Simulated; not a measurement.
# Sb2Ru3Fe2, a composed functional: a self-consistent calculation at fixed positions

Program: an electronic-structure code (development build), plane waves with its own PAW datasets. The cell is a crystal's, with a point defect. It was generated, and needn't be a real material.

## Input

Lengths are in Å, energies in eV and positions fractional. Keys for the starting density, mixing and convergence are left out.

```yaml
crystal:
  lattice:
    - [-2.95807, -0.071505, 3.112978]
    - [3.08525, 0.03585, 3.240158]
    - [0.107355, 6.140092, -0.035655]
  atoms:
    - { symbol: Sb, position: [0.02342, 0.019545, 0.501834] }
    - { symbol: Sb, position: [0.534448, 0.516871, 0.947211] }
    - { symbol: Ru, position: [0.036774, 0.49604, 0.268738] }
    - { symbol: Ru, position: [0.057424, 0.478067, 0.720676] }
    - { symbol: Ru, position: [0.542304, 0.019262, 0.22927] }
    - { symbol: Fe, position: [0.983328, 0.032737, 0.037944] }
    - { symbol: Fe, position: [0.502372, 0.487191, 0.49937] }
kpoints:
  mp_grid: { grid: [4, 4, 3], shift: [0.0, 0.0, 0.5] }
magnetization:
  spin_polarized: false
scf:
  occupations: { method: fermi_dirac }
  lower_state_search: "off"
hamiltonian:
  pseudopotentials: { kind: paw }
  xc: { exchange: { pbe: 0.47, slater: 0.53 }, correlation: vwn5 }
basis:
  ecutwfc: 420
```

## Result

- Free energy: -39301.9328 eV per cell, -5614.5618 eV per atom (its zero depends on the PAW datasets)
- Energy extrapolated to zero smearing: -39301.7081 eV per cell
- Valence electrons: 110
- k-points at the start of the run: 26
- Spin: not polarised

Electrons near each atom are the smooth valence density's integral over a sphere (radii in Å: Sb 1.40, Ru 1.40, Fe 1.40). The spheres may overlap, only waves up to 11 Å⁻¹ are summed, and the values aren't ionic charges.

| Atom | Electrons |
|---|---|
| Sb 1 | 13.43 |
| Sb 2 | 13.32 |
| Ru 3 | 15.28 |
| Ru 4 | 15.50 |
| Ru 5 | 15.28 |
| Fe 6 | 15.81 |
| Fe 7 | 15.84 |

Long-wave Fourier components of the smooth valence density, as its integral over the cell times exp(-iG·r), in electrons:

| h k l | d, Å | Re | Im |
|---|---|---|---|
| 0 0 1 | 6.137 | -3.54 | -13.2 |
| 0 1 0 | 4.468 | -12.9 | -7.68 |
| 1 0 0 | 4.287 | 11.7 | -1.58 |
| 0 1 1 | 3.643 | 8.64 | -16.0 |
| 0 1 -1 | 3.582 | 10.7 | 17.7 |
| 1 0 -1 | 3.571 | -3.16 | 1.90 |
| 1 0 1 | 3.460 | 4.69 | 9.89 |
| 1 1 0 | 3.174 | 12.0 | 2.38 |
| 0 0 2 | 3.068 | 9.65 | -3.72 |
| 1 -1 0 | 3.018 | 12.6 | 9.87 |
| 1 1 -1 | 2.834 | -3.24 | -10.8 |
| 1 1 1 | 2.805 | 4.59 | 6.20 |
| 1 -1 -1 | 2.748 | -0.39 | -7.08 |
| 1 -1 1 | 2.671 | 0.45 | 12.2 |

This state isn't known to be the ground state.
